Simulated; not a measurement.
# Ga2Dy2, PBE: a self-consistent calculation at fixed positions

Program: an electronic-structure code (development build), plane waves with its own PAW datasets. The cell matches entry 2310272 of the Crystallography Open Database, at 1.028 times its volume per atom.

## Input

Lengths are in Å, energies in eV and positions fractional. Keys for the starting density, mixing and convergence are left out.

```yaml
crystal:
  lattice:
    - [2.16989494, 5.54534315, 0.0]
    - [2.16989494, -5.54534315, 0.0]
    - [0.0, 0.0, -4.10463383]
  atoms:
    - { symbol: Ga, position: [0.426, 0.574, 0.75] }
    - { symbol: Ga, position: [0.574, 0.426, 0.25] }
    - { symbol: Dy, position: [0.14, 0.86, 0.75] }
    - { symbol: Dy, position: [0.86, 0.14, 0.25] }
kpoints:
  mp_grid: { grid: [5, 5, 5], shift: [0.5, 0.5, 0.0] }
magnetization:
  spin_polarized: true
scf:
  occupations: { method: gaussian, width: 0.0236 }
hamiltonian:
  pseudopotentials: { kind: paw }
  xc: pbe
basis:
  ecutwfc: 420
```

## Result

- Free energy: -28778.9524 eV per cell, -7194.7381 eV per atom (its zero depends on the PAW datasets)
- Energy extrapolated to zero smearing: -28778.9490 eV per cell
- Valence electrons: 66
- k-points at the start of the run: 27
- Spin: collinear
- Total spin moment of the cell: about 9.8 μB

Electrons near each atom are the smooth valence density's integral over a sphere (radii in Å: Ga 1.40, Dy 1.40). The spheres may overlap, only waves up to 11 Å⁻¹ are summed, and the values aren't ionic charges. The spin moments are the program's own, from other spheres that don't overlap.

| Atom | Electrons | Spin moment, μB |
|---|---|---|
| Ga 1 | 12.18 | 0.01 |
| Ga 2 | 12.18 | 0.01 |
| Dy 3 | 17.78 | 4.70 |
| Dy 4 | 17.78 | 4.70 |

Long-wave Fourier components of the smooth valence density, as its integral over the cell times exp(-iG·r), in electrons:

| h k l | d, Å | Re | Im |
|---|---|---|---|
| 1 -1 0 | 5.545 | 7.49 | 0.00 |
| 0 1 0 | 4.041 | 0.41 | 0.00 |
| 1 0 0 | 4.041 | 0.41 | 0.00 |
| 1 -1 1 | 3.299 | 10.8 | 0.00 |
| 1 -1 -1 | 3.299 | -10.8 | 0.00 |
| 0 1 1 | 2.880 | -26.8 | 0.00 |
| 0 1 -1 | 2.880 | 26.8 | 0.00 |
| 1 0 1 | 2.880 | 26.8 | 0.00 |
| 1 0 -1 | 2.880 | -26.8 | 0.00 |
| 1 -2 0 | 2.814 | -24.0 | 0.00 |
| 2 -1 0 | 2.814 | -24.0 | 0.00 |
| 2 -2 0 | 2.773 | -27.2 | 0.00 |
| 1 -2 1 | 2.321 | 24.9 | 0.00 |
| 1 -2 -1 | 2.321 | -24.9 | 0.00 |

This state isn't known to be the ground state. An open f shell has many self-consistent states, and a run often ends in a higher one.
